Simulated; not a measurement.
# Sm4Pt4Si4, a composed functional: a self-consistent calculation at fixed positions

Program: an electronic-structure code (development build), plane waves with its own PAW datasets. The cell is a known structure type with other elements put in, at an estimated volume. It was generated, and needn't be a real material.

## Input

Lengths are in Å, energies in eV and positions fractional. Keys for the starting density, mixing and convergence are left out.

```yaml
crystal:
  lattice:
    - [6.9530769, 0.0, 0.0]
    - [0.0, 4.25410581, 0.0]
    - [0.0, 0.0, 7.4244205]
  atoms:
    - { symbol: Sm, position: [0.006, 0.25, 0.6978] }
    - { symbol: Sm, position: [0.494, 0.75, 0.1978] }
    - { symbol: Sm, position: [0.506, 0.25, 0.8022] }
    - { symbol: Sm, position: [0.994, 0.75, 0.3022] }
    - { symbol: Pt, position: [0.193, 0.25, 0.086] }
    - { symbol: Pt, position: [0.307, 0.75, 0.586] }
    - { symbol: Pt, position: [0.693, 0.25, 0.414] }
    - { symbol: Pt, position: [0.807, 0.75, 0.914] }
    - { symbol: Si, position: [0.305, 0.25, 0.431] }
    - { symbol: Si, position: [0.195, 0.75, 0.931] }
    - { symbol: Si, position: [0.805, 0.25, 0.069] }
    - { symbol: Si, position: [0.695, 0.75, 0.569] }
kpoints:
  mp_grid: { grid: [3, 4, 3], shift: [0.0, 0.0, 0.5] }
magnetization:
  spin_polarized: false
scf:
  occupations: { method: fermi_dirac, width: 0.069 }
  lower_state_search: "off"
hamiltonian:
  pseudopotentials: { kind: paw }
  xc: { exchange: rpw86, correlation: lyp }
basis:
  ecutwfc: 420
```

## Result

- Free energy: -86130.2517 eV per cell, -7177.5210 eV per atom (its zero depends on the PAW datasets)
- Energy extrapolated to zero smearing: -86129.8913 eV per cell
- Valence electrons: 152
- k-points at the start of the run: 12
- Spin: not polarised

Electrons near each atom are the smooth valence density's integral over a sphere (radii in Å: Sm 1.40, Pt 1.40, Si 1.40). The spheres may overlap, only waves up to 11 Å⁻¹ are summed, and the values aren't ionic charges.

| Atom | Electrons |
|---|---|
| Sm 1 | 13.86 |
| Sm 2 | 13.86 |
| Sm 3 | 13.86 |
| Sm 4 | 13.86 |
| Pt 5 | 17.24 |
| Pt 6 | 17.24 |
| Pt 7 | 17.24 |
| Pt 8 | 17.24 |
| Si 9 | 3.72 |
| Si 10 | 3.72 |
| Si 11 | 3.72 |
| Si 12 | 3.72 |

Long-wave Fourier components of the smooth valence density, as the integral over the cell of the density times exp(-iG·r), in electrons:

| h k l | d, Å | Re | Im |
|---|---|---|---|
| 1 0 1 | 5.075 | 5.11 | 0.00 |
| 1 0 -1 | 5.075 | 5.11 | 0.00 |
| 0 0 2 | 3.712 | -4.17 | 0.00 |
| 0 1 1 | 3.691 | 9.87 | 0.00 |
| 0 1 -1 | 3.691 | -9.87 | 0.00 |
| 2 0 0 | 3.477 | -2.67 | 0.00 |
| 1 0 2 | 3.275 | -35.7 | 0.00 |
| 1 0 -2 | 3.275 | 35.7 | 0.00 |
| 1 1 1 | 3.260 | -32.3 | 0.00 |
| 1 1 -1 | 3.260 | -32.3 | 0.00 |
| 1 -1 1 | 3.260 | 32.3 | 0.00 |
| 1 -1 -1 | 3.260 | 32.3 | 0.00 |
| 2 0 1 | 3.148 | -11.3 | 0.00 |
| 2 0 -1 | 3.148 | 11.3 | 0.00 |

A later search on this cell and these settings reached a state 14 meV per atom lower, so the state above isn't the ground state. Spin polarisation was switched off, and a magnetic state may lie much lower.
